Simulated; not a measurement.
# Al, a composed functional: a self-consistent calculation at fixed positions

Program: an electronic-structure code (development build), plane waves with its own PAW datasets. The system is an isolated atom, molecule or cluster in a periodic box.

## Input

Lengths are in Å, energies in eV and positions fractional. Keys for the starting density, mixing and convergence are left out.

```yaml
crystal:
  lattice:
    - [8.771115, 0.0, 0.0]
    - [0.0, 10.026416, 0.0]
    - [0.0, 0.0, 9.762892]
  atoms:
    - { symbol: Al, position: [0.27799, 0.394075, 0.911406] }
kpoints:
  mp_grid: { grid: [1, 1, 1], shift: [0.0, 0.0, 0.0] }
magnetization:
  spin_polarized: false
scf:
  occupations: { method: fermi_dirac }
  lower_state_search: "off"
hamiltonian:
  pseudopotentials: { kind: paw }
  xc: { exchange: { slater: 0.34, b88: 0.66 }, correlation: pbe }
basis:
  ecutwfc: 420
```

## Result

- Free energy: -522.4091 eV per cell, -522.4091 eV per atom (its zero depends on the PAW datasets)
- Energy extrapolated to zero smearing: -522.2741 eV per cell
- Valence electrons: 3
- k-points at the start of the run: 1
- Spin: not polarised

Electrons near each atom are the smooth valence density's integral over a sphere (radii in Å: Al 1.40). The spheres may overlap, only waves up to 11 Å⁻¹ are summed, and the values aren't ionic charges.

| Atom | Electrons |
|---|---|
| Al 1 | 1.53 |

Long-wave Fourier components of the smooth valence density, as its integral over the cell times exp(-iG·r), in electrons:

| h k l | d, Å | Re | Im |
|---|---|---|---|
| 0 1 0 | 10.026 | -1.98 | -1.55 |
| 0 0 1 | 9.763 | 2.12 | 1.32 |
| 1 0 0 | 8.771 | -0.42 | -2.37 |
| 0 1 1 | 6.995 | -0.72 | -1.98 |
| 0 1 -1 | 6.995 | -2.09 | -0.23 |
| 1 1 0 | 6.602 | -0.95 | 1.79 |
| 1 -1 0 | 6.602 | 1.51 | 1.35 |
| 1 0 1 | 6.525 | 0.75 | -1.87 |
| 1 0 -1 | 6.525 | -1.35 | -1.50 |
| 1 1 1 | 5.469 | -1.47 | 0.85 |
| 1 1 -1 | 5.469 | 0.11 | 1.70 |
| 1 -1 1 | 5.469 | 0.48 | 1.63 |
| 1 -1 -1 | 5.469 | 1.68 | 0.29 |
| 0 2 0 | 5.013 | 0.36 | 1.48 |

This state isn't known to be the ground state.
